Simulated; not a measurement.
# WBa2ZnO6, r2SCAN: a self-consistent calculation at fixed positions

Program: an electronic-structure code (development build), plane waves with its own PAW datasets. The cell matches entry 1537302 of the Crystallography Open Database, at 1.048 times its volume per atom.

## Input

Lengths are in Å, energies in eV and positions fractional. Keys for the starting density, mixing and convergence are left out.

```yaml
crystal:
  lattice:
    - [0.0, 4.123652, 4.123652]
    - [4.123652, 0.0, 4.123652]
    - [4.123652, 4.123652, 0.0]
  atoms:
    - { symbol: W, position: [0.0, 0.0, 0.0] }
    - { symbol: Ba, position: [0.25, 0.25, 0.25] }
    - { symbol: Ba, position: [0.75, 0.75, 0.75] }
    - { symbol: Zn, position: [0.5, 0.5, 0.5] }
    - { symbol: O, position: [0.776, 0.224, 0.224] }
    - { symbol: O, position: [0.224, 0.776, 0.224] }
    - { symbol: O, position: [0.224, 0.776, 0.776] }
    - { symbol: O, position: [0.776, 0.224, 0.776] }
    - { symbol: O, position: [0.224, 0.224, 0.776] }
    - { symbol: O, position: [0.776, 0.776, 0.224] }
kpoints:
  mp_grid: { grid: [4, 4, 4], shift: [0.0, 0.0, 0.0] }
magnetization:
  spin_polarized: false
scf:
  occupations: { method: fermi_dirac }
  lower_state_search: "off"
hamiltonian:
  pseudopotentials: { kind: paw }
  xc: r2scan
basis:
  ecutwfc: 500
```

## Result

- Free energy: -29073.6881 eV per cell, -2907.3688 eV per atom (its zero depends on the PAW datasets)
- Energy extrapolated to zero smearing: -29073.6881 eV per cell
- Valence electrons: 82
- k-points at the start of the run: 8
- Spin: not polarised

Electrons near each atom are the smooth valence density's integral over a sphere (radii in Å: W 1.40, Ba 1.40, Zn 1.40, O 0.95). The spheres may overlap, only waves up to 11 Å⁻¹ are summed, and the values aren't ionic charges.

| Atom | Electrons |
|---|---|
| W 1 | 14.35 |
| Ba 2 | 7.36 |
| Ba 3 | 7.36 |
| Zn 4 | 10.93 |
| O 5 | 5.81 |
| O 6 | 5.81 |
| O 7 | 5.81 |
| O 8 | 5.81 |
| O 9 | 5.81 |
| O 10 | 5.81 |

Long-wave Fourier components of the smooth valence density, as its integral over the cell times exp(-iG·r), in electrons:

| h k l | d, Å | Re | Im |
|---|---|---|---|
| 0 0 1 | 4.762 | 5.52 | 0.00 |
| 0 1 0 | 4.762 | 5.52 | 0.00 |
| 1 0 0 | 4.762 | 5.52 | 0.00 |
| 1 1 1 | 4.762 | 5.52 | 0.00 |
| 0 1 1 | 4.124 | 19.3 | 0.00 |
| 1 0 1 | 4.124 | 19.3 | 0.00 |
| 1 1 0 | 4.124 | 19.3 | 0.00 |
| 0 1 -1 | 2.916 | 13.6 | 0.00 |
| 1 0 -1 | 2.916 | 13.6 | 0.00 |
| 1 1 2 | 2.916 | 13.6 | 0.00 |
| 1 2 1 | 2.916 | 13.6 | 0.00 |
| 1 -1 0 | 2.916 | 13.6 | 0.00 |
| 2 1 1 | 2.916 | 13.6 | 0.00 |
| 0 1 2 | 2.487 | -3.08 | 0.00 |

This state isn't known to be the ground state.
